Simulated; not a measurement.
# TeO2La2, r2SCAN +U: a self-consistent calculation at fixed positions

Program: an electronic-structure code (development build), plane waves with its own PAW datasets. The cell is a known structure type with other elements put in, at an estimated volume. It was generated, and needn't be a real material.

## Input

Lengths are in Å, energies in eV and positions fractional. Keys for the starting density, mixing and convergence are left out.

```yaml
crystal:
  lattice:
    - [0.0, 3.909574, 0.0]
    - [3.909574, 0.0, 0.0]
    - [1.954787, 1.954787, -6.185045]
  atoms:
    - { symbol: Te, position: [0.0, 0.0, 0.0] }
    - { symbol: O, position: [0.25, 0.75, 0.5] }
    - { symbol: O, position: [0.75, 0.25, 0.5] }
    - { symbol: La, position: [0.33969, 0.33969, 0.32062] }
    - { symbol: La, position: [0.66031, 0.66031, 0.67938] }
kpoints:
  mp_grid: { grid: [5, 5, 3], shift: [0.0, 0.0, 0.5] }
magnetization:
  spin_polarized: false
scf:
  occupations: { method: fermi_dirac }
  lower_state_search: "off"
hamiltonian:
  pseudopotentials: { kind: paw }
  xc: r2scan
  hubbard:
    projectors: all-electron-ortho-atomic
    sites:
      - { species: La, l: f, u_eff: 7.46 }
      - { species: O, l: p, u_eff: 1.89 }
basis:
  ecutwfc: 500
```

## Result

- Free energy: -20668.0464 eV per cell, -4133.6093 eV per atom (its zero depends on the PAW datasets)
- Energy extrapolated to zero smearing: -20668.0464 eV per cell
- Valence electrons: 50
- k-points at the start of the run: 24
- Spin: not polarised

Electrons near each atom are the smooth valence density's integral over a sphere (radii in Å: Te 1.40, O 0.95, La 1.40). The spheres may overlap, only waves up to 11 Å⁻¹ are summed, and the values aren't ionic charges.

| Atom | Electrons |
|---|---|
| Te 1 | 14.35 |
| O 2 | 5.92 |
| O 3 | 5.92 |
| La 4 | 8.43 |
| La 5 | 8.43 |

Eigenvalues of the Hubbard occupation matrices (for one spin):

- O 2 2p: 0.82 0.82 0.82
- O 3 2p: 0.82 0.82 0.82
- La 4 4f: 0.01 0.01 0.01 0.01 0.01 0.01 0.02
- La 5 4f: 0.01 0.01 0.01 0.01 0.01 0.01 0.02

Long-wave Fourier components of the smooth valence density, as its integral over the cell times exp(-iG·r), in electrons:

| h k l | d, Å | Re | Im |
|---|---|---|---|
| 0 0 1 | 6.185 | -4.59 | 0.00 |
| 0 1 0 | 3.728 | 5.38 | 0.00 |
| 0 1 1 | 3.728 | 5.38 | 0.00 |
| 1 0 0 | 3.728 | 5.38 | 0.00 |
| 1 0 1 | 3.728 | 5.38 | 0.00 |
| 0 0 2 | 3.092 | 13.7 | 0.00 |
| 0 1 2 | 2.837 | 16.3 | 0.00 |
| 0 1 -1 | 2.837 | 16.3 | 0.00 |
| 1 0 2 | 2.837 | 16.3 | 0.00 |
| 1 0 -1 | 2.837 | 16.3 | 0.00 |
| 1 1 1 | 2.764 | 6.89 | 0.00 |
| 1 -1 0 | 2.764 | 6.89 | 0.00 |
| 1 1 0 | 2.524 | 13.6 | 0.00 |
| 1 1 2 | 2.524 | 13.6 | 0.00 |

This state isn't known to be the ground state.
